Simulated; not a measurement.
# HgSnCu2Se4, r2SCAN: a self-consistent calculation at fixed positions

Program: an electronic-structure code (development build), plane waves with its own PAW datasets. The cell is a known structure type with other elements put in, at an estimated volume. It was generated, and needn't be a real material.

## Input

Lengths are in Å, energies in eV and positions fractional. Keys for the starting density, mixing and convergence are left out.

```yaml
crystal:
  lattice:
    - [0.0, 5.813642, 0.0]
    - [5.813642, 0.0, 0.0]
    - [2.906821, 2.906821, -5.657564]
  atoms:
    - { symbol: Hg, position: [0.0, 0.0, 0.0] }
    - { symbol: Sn, position: [0.5, 0.5, 0.0] }
    - { symbol: Cu, position: [0.25, 0.75, 0.5] }
    - { symbol: Cu, position: [0.75, 0.25, 0.5] }
    - { symbol: Se, position: [0.60342, 0.60342, 0.27356] }
    - { symbol: Se, position: [0.39658, 0.87698, 0.72644] }
    - { symbol: Se, position: [0.12302, 0.12302, 0.27356] }
    - { symbol: Se, position: [0.87698, 0.39658, 0.72644] }
kpoints:
  mp_grid: { grid: [4, 4, 3], shift: [0.5, 0.5, 0.5] }
magnetization:
  spin_polarized: false
scf:
  occupations: { method: gaussian, width: 0.0734 }
  lower_state_search: "off"
hamiltonian:
  pseudopotentials: { kind: paw }
  xc: r2scan
basis:
  ecutwfc: 500
```

## Result

- Free energy: -55043.9806 eV per cell, -6880.4976 eV per atom (its zero depends on the PAW datasets)
- Energy extrapolated to zero smearing: -55043.9806 eV per cell
- Valence electrons: 136
- k-points at the start of the run: 16
- Spin: not polarised

Electrons near each atom are the smooth valence density's integral over a sphere (radii in Å: Hg 1.40, Sn 1.40, Cu 1.40, Se 1.40). The spheres may overlap, only waves up to 11 Å⁻¹ are summed, and the values aren't ionic charges.

| Atom | Electrons |
|---|---|
| Hg 1 | 18.61 |
| Sn 2 | 12.35 |
| Cu 3 | 18.57 |
| Cu 4 | 18.57 |
| Se 5 | 15.15 |
| Se 6 | 15.15 |
| Se 7 | 15.15 |
| Se 8 | 15.15 |

Long-wave Fourier components of the smooth valence density, as its integral over the cell times exp(-iG·r), in electrons:

| h k l | d, Å | Re | Im |
|---|---|---|---|
| 0 0 1 | 5.658 | -14.5 | 0.00 |
| 0 1 0 | 5.171 | 3.38 | 0.00 |
| 0 1 1 | 5.171 | 3.38 | 0.00 |
| 1 0 0 | 5.171 | 3.38 | 0.00 |
| 1 0 1 | 5.171 | 3.38 | 0.00 |
| 1 1 1 | 4.111 | -7.22 | 0.00 |
| 1 -1 0 | 4.111 | -7.22 | 0.00 |
| 1 1 0 | 3.326 | 52.7 | -45.7 |
| 1 1 2 | 3.326 | 52.7 | 45.7 |
| 1 -1 1 | 3.326 | 52.7 | -45.7 |
| 1 -1 -1 | 3.326 | 52.7 | 45.7 |
| 0 1 2 | 3.164 | 7.00 | 0.00 |
| 0 1 -1 | 3.164 | 7.00 | 0.00 |
| 1 0 2 | 3.164 | 7.00 | 0.00 |

This state isn't known to be the ground state.
